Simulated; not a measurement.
# Mn3Ge, PBEsol: a self-consistent calculation at fixed positions

Program: an electronic-structure code (development build), plane waves with its own PAW datasets. The cell is a known structure type with other elements put in, at an estimated volume. It was generated, and needn't be a real material.

## Input

Lengths are in Å, energies in eV and positions fractional. Keys for the starting density, mixing and convergence are left out.

```yaml
crystal:
  lattice:
    - [3.80828696, 0.0, 0.0]
    - [0.0, 3.80828696, 0.0]
    - [0.0, 0.0, 3.80828696]
  atoms:
    - { symbol: Mn, position: [0.0, 0.0, 0.0], spin: 2.69, spin_axis: [-0.01251, -0.83718, 0.54678] }
    - { symbol: Mn, position: [0.0, 0.5, 0.5], spin: 2.69, spin_axis: [0.40917, -0.17885, 0.89476] }
    - { symbol: Mn, position: [0.5, 0.0, 0.5], spin: 2.69, spin_axis: [-0.07715, 0.37528, 0.9237] }
    - { symbol: Ge, position: [0.5, 0.5, 0.0] }
kpoints:
  mp_grid: { grid: [5, 5, 5], shift: [0.0, 0.0, 0.0] }
magnetization:
  noncollinear: true
  spin_orbit: false
scf:
  occupations: { method: gaussian, width: 0.1378 }
hamiltonian:
  pseudopotentials: { kind: paw }
  xc: pbesol
basis:
  ecutwfc: 420
```

## Result

The moments were held by a constraint that the input above leaves out: spin_locking {"lock_directions": true}.

- Free energy: -15859.5544 eV per cell, -3964.8886 eV per atom (its zero depends on the PAW datasets)
- Energy extrapolated to zero smearing: -15859.5352 eV per cell
- Valence electrons: 59
- k-points at the start of the run: 27
- Spin: spinor wavefunctions
- Total spin moment of the cell: about (0.8, -1.7, 6.2) μB

Electrons near each atom are the smooth valence density's integral over a sphere (radii in Å: Mn 1.40, Ge 1.40). The spheres may overlap, only waves up to 11 Å⁻¹ are summed, and the values aren't ionic charges. The spin moments are the program's own, under a smooth weight round each atom that overlaps its neighbours', so an atom can show some of a neighbour's spin and they needn't add up to the total.

| Atom | Electrons | Spin moment (x, y, z), μB |
|---|---|---|
| Mn 1 | 14.58 | -0.03, -2.12, 1.41 |
| Mn 2 | 14.60 | 0.96, -0.43, 2.12 |
| Mn 3 | 14.58 | -0.19, 0.92, 2.33 |
| Ge 4 | 13.19 | -0.01, 0.01, -0.04 |

Long-wave Fourier components of the smooth valence density, as the integral over the cell of the density times exp(-iG·r), in electrons:

| h k l | d, Å | Re | Im |
|---|---|---|---|
| 0 0 1 | 3.808 | -0.96 | 0.00 |
| 0 1 0 | 3.808 | 0.93 | 0.00 |
| 1 0 0 | 3.808 | 0.95 | 0.00 |
| 0 1 1 | 2.693 | 0.56 | 0.00 |
| 0 1 -1 | 2.693 | 0.56 | 0.00 |
| 1 0 1 | 2.693 | 0.56 | 0.00 |
| 1 0 -1 | 2.693 | 0.56 | 0.00 |
| 1 1 0 | 2.693 | -0.56 | 0.00 |
| 1 -1 0 | 2.693 | -0.56 | 0.00 |
| 1 1 1 | 2.199 | 32.3 | 0.00 |
| 1 1 -1 | 2.199 | 32.3 | 0.00 |
| 1 -1 1 | 2.199 | 32.3 | 0.00 |
| 1 -1 -1 | 2.199 | 32.3 | 0.00 |
| 0 0 2 | 1.904 | 28.2 | 0.00 |
